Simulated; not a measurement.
# K2Sb2O4, r2SCAN: a self-consistent calculation at fixed positions

Program: an electronic-structure code (development build), plane waves with its own PAW datasets. The cell is a known structure type with other elements put in, then strained and with its atoms displaced. It was generated, and needn't be a real material. It carries a charge of -1 e.

## Input

Lengths are in Å, energies in eV and positions fractional. Keys for the starting density, mixing and convergence are left out.

```yaml
crystal:
  lattice:
    - [4.025778, 4.728017, -0.160986]
    - [3.93606, -4.653632, 0.054433]
    - [2.957904, 0.13141, -4.570157]
  atoms:
    - { symbol: K, position: [0.644647, 0.354674, 0.752778], spin: 0.125 }
    - { symbol: K, position: [0.344869, 0.650541, 0.251069], spin: 0.125 }
    - { symbol: Sb, position: [0.062013, 0.922219, 0.744317], spin: 0.125 }
    - { symbol: Sb, position: [0.908795, 0.075736, 0.247877], spin: 0.125 }
    - { symbol: O, position: [0.779842, 0.878223, 0.713409], spin: 0.125 }
    - { symbol: O, position: [0.134958, 0.218478, 0.795274], spin: 0.125 }
    - { symbol: O, position: [0.218746, 0.138934, 0.273246], spin: 0.125 }
    - { symbol: O, position: [0.863365, 0.783045, 0.208968], spin: 0.125 }
kpoints:
  mp_grid: { grid: [4, 4, 4], shift: [0.0, 0.5, 0.0] }
magnetization:
  spin_polarized: true
scf:
  occupations: { method: fermi_dirac, width: 0.0596 }
hamiltonian:
  pseudopotentials: { kind: paw }
  xc: r2scan
basis:
  ecutwfc: 500
total_charge: -1.0
```

## Result

- Free energy: -18350.8103 eV per cell, -2293.8513 eV per atom (its zero depends on the PAW datasets)
- Energy extrapolated to zero smearing: -18350.7958 eV per cell
- Valence electrons: 73
- k-points at the start of the run: 32
- Spin: collinear, with every site's spin moment under 0.01 μB

Electrons near each atom are the smooth valence density's integral over a sphere (radii in Å: K 1.40, Sb 1.40, O 0.95). The spheres may overlap, only waves up to 11 Å⁻¹ are summed, and the values aren't ionic charges.

| Atom | Electrons |
|---|---|
| K 1 | 7.85 |
| K 2 | 7.84 |
| Sb 3 | 13.92 |
| Sb 4 | 13.79 |
| O 5 | 5.87 |
| O 6 | 5.80 |
| O 7 | 5.76 |
| O 8 | 5.84 |

Long-wave Fourier components of the smooth valence density, as the integral over the cell of the density times exp(-iG·r), in electrons:

| h k l | d, Å | Re | Im |
|---|---|---|---|
| 0 1 0 | 5.434 | 23.0 | -0.17 |
| 1 0 0 | 5.387 | 22.6 | 1.71 |
| 1 0 1 | 4.759 | -1.31 | 0.43 |
| 1 -1 0 | 4.686 | 27.5 | 1.53 |
| 0 1 1 | 4.572 | 1.09 | -0.76 |
| 0 0 1 | 4.527 | 0.66 | -0.18 |
| 1 1 1 | 3.893 | -0.94 | -0.01 |
| 1 -1 1 | 3.333 | 17.2 | 1.45 |
| 1 1 0 | 3.313 | 18.1 | 2.31 |
| 1 -1 -1 | 3.184 | -15.4 | -1.36 |
| 2 0 1 | 3.037 | 30.7 | 3.42 |
| 0 2 1 | 2.954 | -31.6 | 0.41 |
| 0 1 -1 | 2.917 | -2.59 | -0.69 |
| 1 0 -1 | 2.858 | 2.88 | -0.62 |

This state isn't known to be the ground state.
